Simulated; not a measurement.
# Tl2F6ZrMo, PBEsol: a self-consistent calculation at fixed positions

Program: an electronic-structure code (development build), plane waves with its own PAW datasets. The cell is a known structure type with other elements put in, then strained and with its atoms displaced. It was generated, and needn't be a real material.

## Input

Lengths are in Å, energies in eV and positions fractional. Keys for the starting density, mixing and convergence are left out.

```yaml
crystal:
  lattice:
    - [0.065993, 4.178892, 4.191576]
    - [4.316322, -0.039086, 4.296655]
    - [4.19006, 4.157709, 0.087176]
  atoms:
    - { symbol: Tl, position: [0.245643, 0.249301, 0.258312] }
    - { symbol: Tl, position: [0.765148, 0.730943, 0.752243] }
    - { symbol: F, position: [0.773057, 0.222482, 0.221706] }
    - { symbol: F, position: [0.240612, 0.780419, 0.226733] }
    - { symbol: F, position: [0.232217, 0.781484, 0.759186] }
    - { symbol: F, position: [0.742961, 0.248303, 0.776703] }
    - { symbol: F, position: [0.247801, 0.228078, 0.764491] }
    - { symbol: F, position: [0.791505, 0.749524, 0.226127] }
    - { symbol: Zr, position: [0.49149, 0.491275, 0.510638] }
    - { symbol: Mo, position: [0.010903, 0.992144, 0.986653] }
kpoints:
  mp_grid: { grid: [4, 4, 4], shift: [0.5, 0.5, 0.0] }
magnetization:
  spin_polarized: true
scf:
  occupations: { method: fermi_dirac }
hamiltonian:
  pseudopotentials: { kind: paw }
  xc: pbesol
basis:
  ecutwfc: 420
```

## Result

- Free energy: -36420.7701 eV per cell, -3642.0770 eV per atom (its zero depends on the PAW datasets)
- Energy extrapolated to zero smearing: -36420.6909 eV per cell
- Valence electrons: 94
- k-points at the start of the run: 32
- Spin: collinear
- Total spin moment of the cell: about 0.7 μB

Electrons near each atom are the smooth valence density's integral over a sphere (radii in Å: Tl 1.40, F 0.96, Zr 1.40, Mo 1.40). The spheres may overlap, only waves up to 11 Å⁻¹ are summed, and the values aren't ionic charges. The spin moments are the program's own, from other spheres that don't overlap.

| Atom | Electrons | Spin moment, μB |
|---|---|---|
| Tl 1 | 11.20 | -0.04 |
| Tl 2 | 11.20 | -0.05 |
| F 3 | 6.74 | 0.02 |
| F 4 | 6.74 | 0.02 |
| F 5 | 6.80 | 0.05 |
| F 6 | 6.74 | 0.01 |
| F 7 | 6.76 | 0.01 |
| F 8 | 6.74 | 0.03 |
| Zr 9 | 10.07 | -0.58 |
| Mo 10 | 13.59 | 1.11 |

Long-wave Fourier components of the smooth valence density, as its integral over the cell times exp(-iG·r), in electrons:

| h k l | d, Å | Re | Im |
|---|---|---|---|
| 0 1 0 | 4.956 | 5.36 | -0.12 |
| 1 1 1 | 4.895 | 6.42 | 0.31 |
| 1 0 0 | 4.795 | 6.69 | -1.47 |
| 0 0 1 | 4.762 | 6.64 | 1.58 |
| 0 1 1 | 4.217 | 12.4 | 0.12 |
| 1 1 0 | 4.197 | 12.2 | -0.01 |
| 1 0 1 | 4.188 | 12.2 | 0.16 |
| 1 2 1 | 3.045 | 17.6 | 0.05 |
| 1 -1 0 | 2.993 | 16.8 | -5.77 |
| 0 1 -1 | 2.970 | 16.8 | 1.38 |
| 2 1 1 | 2.959 | 16.6 | 1.69 |
| 1 1 2 | 2.950 | 16.8 | 0.20 |
| 1 0 -1 | 2.909 | 16.3 | 2.59 |
| 0 2 1 | 2.583 | -1.03 | 0.92 |

This state isn't known to be the ground state.
